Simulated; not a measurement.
# Rb2Zr2CrSe6, PBE +U: a self-consistent calculation at fixed positions

Program: an electronic-structure code (development build), plane waves with its own PAW datasets. The cell is a crystal's, with a point defect. It was generated, and needn't be a real material.

## Input

Lengths are in Å, energies in eV and positions fractional. Keys for the starting density, mixing and convergence are left out.

```yaml
crystal:
  lattice:
    - [3.952043, 0.002802, -0.000458]
    - [1.970336, -8.043476, 0.014375]
    - [0.001199, 0.018835, -10.367935]
  atoms:
    - { symbol: Rb, position: [0.75008, 0.514697, 0.748066] }
    - { symbol: Rb, position: [0.256374, 0.493401, 0.244965] }
    - { symbol: Zr, position: [0.020185, 0.99478, 0.000145] }
    - { symbol: Zr, position: [0.00117, 0.00322, 0.496918] }
    - { symbol: Cr, position: [0.477276, 0.071036, 0.754796], spin: 3.0 }
    - { symbol: Se, position: [0.38948, 0.215778, 0.954562] }
    - { symbol: Se, position: [0.610329, 0.770717, 0.452245] }
    - { symbol: Se, position: [0.608848, 0.778842, 0.052492] }
    - { symbol: Se, position: [0.390784, 0.227134, 0.549004] }
    - { symbol: Se, position: [0.057518, 0.883448, 0.750374] }
    - { symbol: Se, position: [0.92757, 0.120212, 0.25195] }
kpoints:
  mp_grid: { grid: [5, 3, 2], shift: [0.0, 0.5, 0.0] }
magnetization:
  spin_polarized: true
scf:
  occupations: { method: fermi_dirac, width: 0.0185 }
  lower_state_search: "off"
hamiltonian:
  pseudopotentials: { kind: paw }
  xc: pbe
  hubbard:
    projectors: all-electron-ortho-atomic
    sites: [{ species: Cr, l: d, u_eff: 5.1 }]
total_charge: 2
basis:
  ecutwfc: 420
```

## Result

- Free energy: -51116.9846 eV per cell, -4646.9986 eV per atom (its zero depends on the PAW datasets)
- Energy extrapolated to zero smearing: -51116.9830 eV per cell
- Valence electrons: 150
- k-points at the start of the run: 16
- Spin: collinear
- Total spin moment of the cell: about 2.0 μB

Electrons near each atom are the smooth valence density's integral over a sphere (radii in Å: Rb 1.40, Zr 1.40, Cr 1.40, Se 1.40). The spheres may overlap, only waves up to 11 Å⁻¹ are summed, and the values aren't ionic charges. The spin moments are the program's own, from other spheres that don't overlap.

| Atom | Electrons | Spin moment, μB |
|---|---|---|
| Rb 1 | 7.43 | -0.01 |
| Rb 2 | 7.43 | -0.01 |
| Zr 3 | 9.85 | 0.05 |
| Zr 4 | 9.78 | 0.05 |
| Cr 5 | 13.25 | 3.43 |
| Se 6 | 15.09 | -0.16 |
| Se 7 | 14.85 | -0.26 |
| Se 8 | 14.91 | -0.19 |
| Se 9 | 15.02 | -0.18 |
| Se 10 | 15.10 | -0.23 |
| Se 11 | 14.80 | -0.43 |

Eigenvalues of the Hubbard occupation matrices (spin up; spin down):

- Cr 5 3d: 0.68 0.88 0.91 0.96 0.98; 0.04 0.06 0.07 0.09 0.10

Long-wave Fourier components of the smooth valence density, as its integral over the cell times exp(-iG·r), in electrons:

| h k l | d, Å | Re | Im |
|---|---|---|---|
| 0 0 1 | 10.368 | 0.37 | 12.5 |
| 0 1 0 | 8.045 | 49.5 | -5.16 |
| 0 1 -1 | 6.367 | -0.28 | -11.1 |
| 0 1 1 | 6.345 | 3.84 | 11.7 |
| 0 0 2 | 5.184 | 10.6 | -0.29 |
| 0 1 -2 | 4.365 | 5.28 | 2.81 |
| 0 1 2 | 4.350 | 6.18 | 6.14 |
| 0 2 0 | 4.022 | -12.7 | -9.99 |
| 1 0 0 | 3.839 | -11.9 | -1.47 |
| 1 1 0 | 3.837 | -10.3 | 2.62 |
| 0 2 -1 | 3.755 | 11.3 | -7.26 |
| 0 2 1 | 3.745 | -8.69 | 7.71 |
| 1 0 1 | 3.602 | 9.60 | -10.9 |
| 1 0 -1 | 3.599 | -10.5 | 7.93 |

This state isn't known to be the ground state.
